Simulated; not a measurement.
# PbRb2Cl6, r2SCAN with spin-orbit coupling: a self-consistent calculation at fixed positions

Program: an electronic-structure code (development build), plane waves with its own PAW datasets. The cell is a known structure type with other elements put in, then strained and with its atoms displaced. It was generated, and needn't be a real material.

## Input

Lengths are in Å, energies in eV and positions fractional. Keys for the starting density, mixing and convergence are left out.

```yaml
crystal:
  lattice:
    - [0.049421, 5.105062, 4.998504]
    - [4.834866, 0.108412, 4.939512]
    - [5.003529, 5.214734, -0.060251]
  atoms:
    - { symbol: Pb, position: [0.988309, 0.046275, 0.952639] }
    - { symbol: Rb, position: [0.272988, 0.233258, 0.281118] }
    - { symbol: Rb, position: [0.704683, 0.785235, 0.761483] }
    - { symbol: Cl, position: [0.767728, 0.216431, 0.25557] }
    - { symbol: Cl, position: [0.268207, 0.733103, 0.249621] }
    - { symbol: Cl, position: [0.270884, 0.710396, 0.772274] }
    - { symbol: Cl, position: [0.696537, 0.240132, 0.777412] }
    - { symbol: Cl, position: [0.198565, 0.256429, 0.822621] }
    - { symbol: Cl, position: [0.721346, 0.765152, 0.281021] }
kpoints:
  mp_grid: { grid: [3, 3, 3], shift: [0.5, 0.0, 0.5] }
magnetization:
  noncollinear: true
  spin_orbit: true
scf:
  occupations: { method: fermi_dirac }
hamiltonian:
  pseudopotentials: { kind: paw_fr }
  xc: r2scan
basis:
  ecutwfc: 500
```

## Result

- Free energy: -24946.0482 eV per cell, -2771.7831 eV per atom (its zero depends on the PAW datasets)
- Energy extrapolated to zero smearing: -24946.0465 eV per cell
- Valence electrons: 74
- k-points at the start of the run: 14
- Spin: spinor wavefunctions, with every site's spin moment under 0.01 μB

Electrons near each atom are the smooth valence density's integral over a sphere (radii in Å: Pb 1.40, Rb 1.40, Cl 1.28). The spheres may overlap, only waves up to 11 Å⁻¹ are summed, and the values aren't ionic charges.

| Atom | Electrons |
|---|---|
| Pb 1 | 12.20 |
| Rb 2 | 7.45 |
| Rb 3 | 7.46 |
| Cl 4 | 6.27 |
| Cl 5 | 6.20 |
| Cl 6 | 6.18 |
| Cl 7 | 6.23 |
| Cl 8 | 6.39 |
| Cl 9 | 6.18 |

Long-wave Fourier components of the smooth valence density, as the integral over the cell of the density times exp(-iG·r), in electrons:

| h k l | d, Å | Re | Im |
|---|---|---|---|
| 0 0 1 | 5.902 | 13.1 | 2.38 |
| 1 1 1 | 5.805 | 11.6 | 0.56 |
| 1 0 0 | 5.732 | 6.33 | 0.56 |
| 0 1 0 | 5.639 | 12.8 | -3.05 |
| 1 0 1 | 5.102 | 8.24 | 1.32 |
| 1 1 0 | 4.998 | 8.27 | -1.16 |
| 0 1 1 | 4.890 | 8.11 | -3.17 |
| 1 1 2 | 3.610 | 8.00 | -2.79 |
| 2 1 1 | 3.571 | 9.87 | -2.78 |
| 0 1 -1 | 3.569 | 8.37 | -5.07 |
| 1 0 -1 | 3.538 | 10.4 | -2.65 |
| 1 -1 0 | 3.456 | 8.66 | 9.49 |
| 1 2 1 | 3.454 | 9.63 | -2.23 |
| 1 0 2 | 3.104 | 11.3 | 3.36 |

This state isn't known to be the ground state.
